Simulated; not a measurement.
# GeCu3Se4Cd, PBE: a self-consistent calculation at fixed positions

Program: an electronic-structure code (development build), plane waves with its own PAW datasets. The cell is a crystal's, with a point defect. It was generated, and needn't be a real material.

## Input

Lengths are in Å, energies in eV and positions fractional. Keys for the starting density, mixing and convergence are left out.

```yaml
crystal:
  lattice:
    - [0.125932, 5.84826, 0.189581]
    - [5.805937, 0.125932, -0.083899]
    - [3.046599, 2.804822, -5.577178]
  atoms:
    - { symbol: Ge, position: [0.48193, 0.501157, 0.015738] }
    - { symbol: Cu, position: [0.243292, 0.73802, 0.497862] }
    - { symbol: Cu, position: [0.744661, 0.266666, 0.50066] }
    - { symbol: Se, position: [0.408898, 0.397057, 0.739635] }
    - { symbol: Se, position: [0.582663, 0.112893, 0.279468] }
    - { symbol: Se, position: [0.85187, 0.880829, 0.743052] }
    - { symbol: Se, position: [0.142868, 0.601491, 0.256036] }
    - { symbol: Cd, position: [0.009813, 0.974253, 0.014795] }
    - { symbol: Cu, position: [0.494497, 0.949988, 0.012567] }
kpoints:
  mp_grid: { grid: [4, 4, 3], shift: [0.5, 0.0, 0.5] }
magnetization:
  spin_polarized: false
scf:
  occupations: { method: fermi_dirac }
  lower_state_search: "off"
hamiltonian:
  pseudopotentials: { kind: paw }
  xc: pbe
basis:
  ecutwfc: 420
```

## Result

- Free energy: -54301.5392 eV per cell, -6033.5044 eV per atom (its zero depends on the PAW datasets)
- Energy extrapolated to zero smearing: -54301.4915 eV per cell
- Valence electrons: 155
- k-points at the start of the run: 24
- Spin: not polarised

Electrons near each atom are the smooth valence density's integral over a sphere (radii in Å: Ge 1.40, Cu 1.40, Se 1.40, Cd 1.40). The spheres may overlap, only waves up to 11 Å⁻¹ are summed, and the values aren't ionic charges.

| Atom | Electrons |
|---|---|
| Ge 1 | 13.15 |
| Cu 2 | 18.54 |
| Cu 3 | 18.55 |
| Se 4 | 15.15 |
| Se 5 | 15.14 |
| Se 6 | 15.19 |
| Se 7 | 15.39 |
| Cd 8 | 18.84 |
| Cu 9 | 18.71 |

Long-wave Fourier components of the smooth valence density, as its integral over the cell times exp(-iG·r), in electrons:

| h k l | d, Å | Re | Im |
|---|---|---|---|
| 0 0 1 | 5.619 | 7.44 | -4.10 |
| 1 0 0 | 5.323 | -18.7 | -3.34 |
| 0 1 1 | 5.220 | 22.3 | 7.80 |
| 0 1 0 | 5.090 | 16.6 | 8.47 |
| 1 0 1 | 5.045 | -17.9 | -3.03 |
| 1 1 1 | 4.208 | -20.7 | -1.42 |
| 1 -1 0 | 4.025 | -21.1 | 2.85 |
| 1 1 0 | 3.409 | 39.2 | 43.4 |
| 1 -1 -1 | 3.381 | 41.4 | -40.6 |
| 1 1 2 | 3.329 | 38.6 | -49.9 |
| 1 0 -1 | 3.251 | -2.23 | -3.95 |
| 0 1 2 | 3.192 | 19.5 | 6.15 |
| 1 -1 1 | 3.173 | 39.7 | 47.1 |
| 0 1 -1 | 3.103 | 19.9 | 9.54 |

This state isn't known to be the ground state.
